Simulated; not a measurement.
# CdCrF6, a composed functional: a self-consistent calculation at fixed positions

Program: an electronic-structure code (development build), plane waves with its own PAW datasets. The cell matches entry 1525283 of the Crystallography Open Database, at 1.019 times its volume per atom.

## Input

Lengths are in Å, energies in eV and positions fractional. Keys for the starting density, mixing and convergence are left out.

```yaml
crystal:
  lattice:
    - [2.58643097, 1.49327642, 4.72166559]
    - [-2.58643097, 1.49327642, 4.72166559]
    - [0.0, -2.98655284, 4.72166559]
  atoms:
    - { symbol: Cd, position: [0.5, 0.5, 0.5] }
    - { symbol: Cr, position: [0.0, 0.0, 0.0] }
    - { symbol: F, position: [0.22, 0.63, 0.925] }
    - { symbol: F, position: [0.925, 0.22, 0.63] }
    - { symbol: F, position: [0.63, 0.925, 0.22] }
    - { symbol: F, position: [0.78, 0.37, 0.075] }
    - { symbol: F, position: [0.075, 0.78, 0.37] }
    - { symbol: F, position: [0.37, 0.075, 0.78] }
kpoints:
  mp_grid: { grid: [3, 3, 3], shift: [0, 0, 0] }
magnetization:
  spin_polarized: false
scf:
  occupations: { method: fermi_dirac }
hamiltonian:
  pseudopotentials: { kind: paw }
  xc: { preset: r2scan0, exx: 0.301 }
basis:
  ecutwfc: 500
```

## Result

The hybrid ran on the mesh above. Its free energy and density were then corrected to a 4×4×4 mesh, by adding the change that an r2SCAN run showed between the two meshes.

- Free energy: -16503.5218 eV per cell, -2062.9402 eV per atom (its zero depends on the PAW datasets)
- Valence electrons: 76
- k-points at the start of the run: 6
- Spin: not polarised

Electrons near each atom are the smooth valence density's integral over a sphere (radii in Å: Cd 1.40, Cr 1.40, F 0.96). The spheres may overlap, only waves up to 11 Å⁻¹ are summed, and the values aren't ionic charges.

| Atom | Electrons |
|---|---|
| Cd 1 | 18.48 |
| Cr 2 | 14.64 |
| F 3 | 6.75 |
| F 4 | 6.75 |
| F 5 | 6.75 |
| F 6 | 6.75 |
| F 7 | 6.75 |
| F 8 | 6.75 |

Long-wave Fourier components of the smooth valence density, as its integral over the cell times exp(-iG·r), in electrons:

| h k l | d, Å | Re | Im |
|---|---|---|---|
| 1 1 1 | 4.722 | 0.76 | 0.00 |
| 0 1 0 | 4.271 | -0.24 | 0.00 |
| 1 0 0 | 4.271 | -0.24 | 0.00 |
| 0 0 1 | 4.271 | -0.24 | 0.00 |
| 0 1 1 | 3.786 | 28.4 | 0.00 |
| 1 0 1 | 3.786 | 28.4 | 0.00 |
| 1 1 0 | 3.786 | 28.4 | 0.00 |
| 1 2 1 | 2.778 | 19.9 | 0.00 |
| 2 1 1 | 2.778 | 19.9 | 0.00 |
| 1 1 2 | 2.778 | 19.9 | 0.00 |
| 1 0 -1 | 2.586 | 6.17 | 0.00 |
| 1 -1 0 | 2.586 | 6.17 | 0.00 |
| 0 1 -1 | 2.586 | 6.17 | 0.00 |
| 1 2 2 | 2.394 | -6.66 | 0.00 |

This state isn't known to be the ground state.
